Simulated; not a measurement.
# Ru2Cl6, PBE with spin-orbit coupling: a self-consistent calculation at fixed positions

Program: an electronic-structure code (development build), plane waves with its own PAW datasets. The cell is a known structure type with other elements put in, then strained and with its atoms displaced. It was generated, and needn't be a real material.

## Input

Lengths are in Å, energies in eV and positions fractional. Keys for the starting density, mixing and convergence are left out.

```yaml
crystal:
  lattice:
    - [3.00772, -5.41235, -0.012781]
    - [0.00168, 3.544537, -5.022959]
    - [3.314307, 5.42752, 0.021293]
  atoms:
    - { symbol: Ru, position: [0.194912, 0.754078, 0.719331], spin: 2, spin_axis: [-0.37599, -0.88261, 0.28219] }
    - { symbol: Ru, position: [0.756903, 0.257808, 0.226202], spin: 2, spin_axis: [-0.37599, -0.88261, 0.28219] }
    - { symbol: Cl, position: [0.392067, 0.964081, 0.993226] }
    - { symbol: Cl, position: [0.979897, 0.432033, 0.973557] }
    - { symbol: Cl, position: [0.568175, 0.575181, 0.018111] }
    - { symbol: Cl, position: [0.07812, 0.575354, 0.488866] }
    - { symbol: Cl, position: [0.507437, 0.032342, 0.486073] }
    - { symbol: Cl, position: [0.915928, 0.92076, 0.520215] }
kpoints:
  mp_grid: { grid: [4, 4, 4], shift: [0.0, 0.0, 0.0] }
magnetization:
  noncollinear: true
  spin_orbit: true
scf:
  occupations: { method: gaussian, width: 0.012 }
hamiltonian:
  pseudopotentials: { kind: paw_fr }
  xc: pbe
basis:
  ecutwfc: 420
```

## Result

- Free energy: -18235.7081 eV per cell, -2279.4635 eV per atom (its zero depends on the PAW datasets)
- Energy extrapolated to zero smearing: -18235.7079 eV per cell
- Valence electrons: 74
- k-points at the start of the run: 64
- Spin: spinor wavefunctions
- Total spin moment of the cell: about (-1.1, -1.0, -1.0) μB

Electrons near each atom are the smooth valence density's integral over a sphere (radii in Å: Ru 1.40, Cl 1.28). The spheres may overlap, only waves up to 11 Å⁻¹ are summed, and the values aren't ionic charges. The spin moments are the program's own, under a smooth weight round each atom that overlaps its neighbours', so an atom can show some of a neighbour's spin and they needn't add up to the total.

| Atom | Electrons | Spin moment (x, y, z), μB |
|---|---|---|
| Ru 1 | 16.45 | -0.28, -0.25, -0.26 |
| Ru 2 | 15.42 | -0.33, -0.32, -0.33 |
| Cl 3 | 6.42 | -0.05, -0.04, -0.04 |
| Cl 4 | 6.55 | -0.06, -0.07, -0.07 |
| Cl 5 | 6.32 | -0.03, -0.02, -0.02 |
| Cl 6 | 6.81 | -0.09, -0.07, -0.08 |
| Cl 7 | 6.37 | -0.04, -0.04, -0.04 |
| Cl 8 | 6.70 | -0.07, -0.06, -0.06 |

Long-wave Fourier components of the smooth valence density, as the integral over the cell of the density times exp(-iG·r), in electrons:

| h k l | d, Å | Re | Im |
|---|---|---|---|
| 0 0 1 | 5.239 | -0.56 | 0.24 |
| 1 -1 -1 | 5.074 | -3.10 | 0.12 |
| 1 0 0 | 5.059 | 5.12 | 0.76 |
| 0 1 0 | 5.034 | 0.50 | 5.42 |
| 1 0 -1 | 4.438 | -31.3 | -2.26 |
| 0 1 1 | 4.406 | -32.9 | -5.16 |
| 1 -1 0 | 4.405 | -32.9 | -5.60 |
| 1 -1 -2 | 3.178 | 12.8 | 0.49 |
| 1 0 1 | 3.159 | 12.9 | 7.04 |
| 0 1 -1 | 3.158 | 12.7 | -6.17 |
| 2 -1 -1 | 3.096 | 9.47 | 4.22 |
| 1 1 0 | 3.078 | 12.3 | 1.60 |
| 1 -2 -1 | 3.074 | 11.8 | -3.72 |
| 1 0 -2 | 2.718 | -3.46 | -0.11 |

This state isn't known to be the ground state.
